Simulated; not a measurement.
# Ag2Cd4Ga2S8, r2SCAN: a self-consistent calculation at fixed positions

Program: an electronic-structure code (development build), plane waves with its own PAW datasets. The cell is strained, with displaced atoms. It was generated, and needn't be a real material.

## Input

Lengths are in Å, energies in eV and positions fractional. Keys for the starting density, mixing and convergence are left out.

```yaml
crystal:
  lattice:
    - [8.118633, 0.008932, 0.002914]
    - [0.007615, 6.873345, -0.056841]
    - [0.002363, -0.054073, 6.625151]
  atoms:
    - { symbol: Ag, position: [0.013348, 0.342656, 0.516069] }
    - { symbol: Ag, position: [0.481754, 0.702474, 0.018204] }
    - { symbol: Cd, position: [0.246615, 0.821197, 0.491224] }
    - { symbol: Cd, position: [0.247418, 0.171351, 0.985488] }
    - { symbol: Cd, position: [0.742456, 0.793824, 0.492211] }
    - { symbol: Cd, position: [0.74285, 0.179226, 0.009738] }
    - { symbol: Ga, position: [0.519681, 0.289192, 0.497587] }
    - { symbol: Ga, position: [0.015036, 0.678945, 0.001163] }
    - { symbol: S, position: [0.265915, 0.227778, 0.424736] }
    - { symbol: S, position: [0.221969, 0.818919, 0.90057] }
    - { symbol: S, position: [0.732724, 0.158417, 0.391807] }
    - { symbol: S, position: [0.789591, 0.818011, 0.873412] }
    - { symbol: S, position: [0.015861, 0.697065, 0.327188] }
    - { symbol: S, position: [0.479243, 0.342091, 0.844289] }
    - { symbol: S, position: [0.480121, 0.623786, 0.376283] }
    - { symbol: S, position: [0.021766, 0.366406, 0.863988] }
kpoints:
  mp_grid: { grid: [3, 3, 3], shift: [0.5, 0.5, 0.0] }
magnetization:
  spin_polarized: false
scf:
  occupations: { method: fermi_dirac }
  lower_state_search: "off"
hamiltonian:
  pseudopotentials: { kind: paw }
  xc: r2scan
basis:
  ecutwfc: 500
```

## Result

- Free energy: -63116.3705 eV per cell, -3944.7732 eV per atom (its zero depends on the PAW datasets)
- Energy extrapolated to zero smearing: -63116.3705 eV per cell
- Valence electrons: 192
- k-points at the start of the run: 14
- Spin: not polarised

Electrons near each atom are the smooth valence density's integral over a sphere (radii in Å: Ag 1.40, Cd 1.40, Ga 1.40, S 1.32). The spheres may overlap, only waves up to 11 Å⁻¹ are summed, and the values aren't ionic charges.

| Atom | Electrons |
|---|---|
| Ag 1 | 18.22 |
| Ag 2 | 18.09 |
| Cd 3 | 18.76 |
| Cd 4 | 18.78 |
| Cd 5 | 18.69 |
| Cd 6 | 18.60 |
| Ga 7 | 12.52 |
| Ga 8 | 12.72 |
| S 9 | 5.51 |
| S 10 | 5.63 |
| S 11 | 5.52 |
| S 12 | 5.38 |
| S 13 | 5.55 |
| S 14 | 5.38 |
| S 15 | 5.43 |
| S 16 | 5.50 |

Long-wave Fourier components of the smooth valence density, as the integral over the cell of the density times exp(-iG·r), in electrons:

| h k l | d, Å | Re | Im |
|---|---|---|---|
| 1 0 0 | 8.119 | 0.21 | -6.00 |
| 0 1 0 | 6.873 | 2.79 | 3.06 |
| 0 0 1 | 6.625 | -0.65 | -0.71 |
| 1 1 0 | 5.251 | -3.40 | -3.19 |
| 1 -1 0 | 5.240 | -6.21 | 5.26 |
| 1 0 1 | 5.135 | -3.62 | 1.32 |
| 1 0 -1 | 5.131 | -9.20 | -7.27 |
| 0 1 -1 | 4.809 | -1.64 | -6.85 |
| 0 1 1 | 4.731 | 12.2 | -8.37 |
| 1 1 -1 | 4.139 | 6.66 | 6.25 |
| 1 -1 1 | 4.136 | 1.81 | 4.82 |
| 1 1 1 | 4.091 | 10.2 | -5.86 |
| 1 -1 -1 | 4.084 | -1.27 | -0.76 |
| 2 0 0 | 4.059 | -13.0 | -7.04 |

This state isn't known to be the ground state.
